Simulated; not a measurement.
# PGe, r2SCAN: a self-consistent calculation at fixed positions

Program: an electronic-structure code (development build), plane waves with its own PAW datasets. The cell is strained, with displaced atoms. It was generated, and needn't be a real material.

## Input

Lengths are in Å, energies in eV and positions fractional. Keys for the starting density, mixing and convergence are left out.

```yaml
crystal:
  lattice:
    - [-0.063346, 3.551535, 0.039991]
    - [3.510772, -0.063346, -0.035807]
    - [1.751907, 1.712606, -2.82489]
  atoms:
    - { symbol: P, position: [0.318929, 0.368401, 0.222515] }
    - { symbol: Ge, position: [0.928202, 0.984028, 0.091058] }
kpoints:
  mp_grid: { grid: [6, 6, 6], shift: [0.5, 0.5, 0.0] }
magnetization:
  spin_polarized: false
scf:
  occupations: { method: fermi_dirac }
  lower_state_search: "off"
hamiltonian:
  pseudopotentials: { kind: paw }
  xc: r2scan
basis:
  ecutwfc: 500
```

## Result

- Free energy: -5061.6978 eV per cell, -2530.8489 eV per atom (its zero depends on the PAW datasets)
- Energy extrapolated to zero smearing: -5061.6866 eV per cell
- Valence electrons: 19
- k-points at the start of the run: 108
- Spin: not polarised

Electrons near each atom are the smooth valence density's integral over a sphere (radii in Å: P 1.39, Ge 1.40). The spheres may overlap, only waves up to 11 Å⁻¹ are summed, and the values aren't ionic charges.

| Atom | Electrons |
|---|---|
| P 1 | 4.68 |
| Ge 2 | 13.06 |

Long-wave Fourier components of the smooth valence density, as the integral over the cell of the density times exp(-iG·r), in electrons:

| h k l | d, Å | Re | Im |
|---|---|---|---|
| 1 0 0 | 3.036 | 7.97 | 2.58 |
| 0 1 1 | 3.007 | 7.09 | -3.41 |
| 1 0 1 | 2.977 | 7.83 | -0.71 |
| 0 1 0 | 2.955 | 8.36 | -0.30 |
| 0 0 1 | 2.826 | 8.09 | -6.58 |
| 1 -1 0 | 2.541 | 9.25 | 3.34 |
| 1 1 1 | 2.452 | 9.32 | 0.38 |
| 1 -1 -1 | 1.918 | 4.22 | 5.81 |
| 1 -1 1 | 1.862 | 6.77 | -1.61 |
| 1 1 0 | 1.853 | 5.79 | 3.65 |
| 1 1 2 | 1.851 | 5.71 | -3.87 |
| 2 0 1 | 1.775 | 6.20 | 2.12 |
| 0 2 1 | 1.754 | 6.02 | -2.37 |
| 1 0 -1 | 1.679 | 3.17 | 5.42 |

This state isn't known to be the ground state.
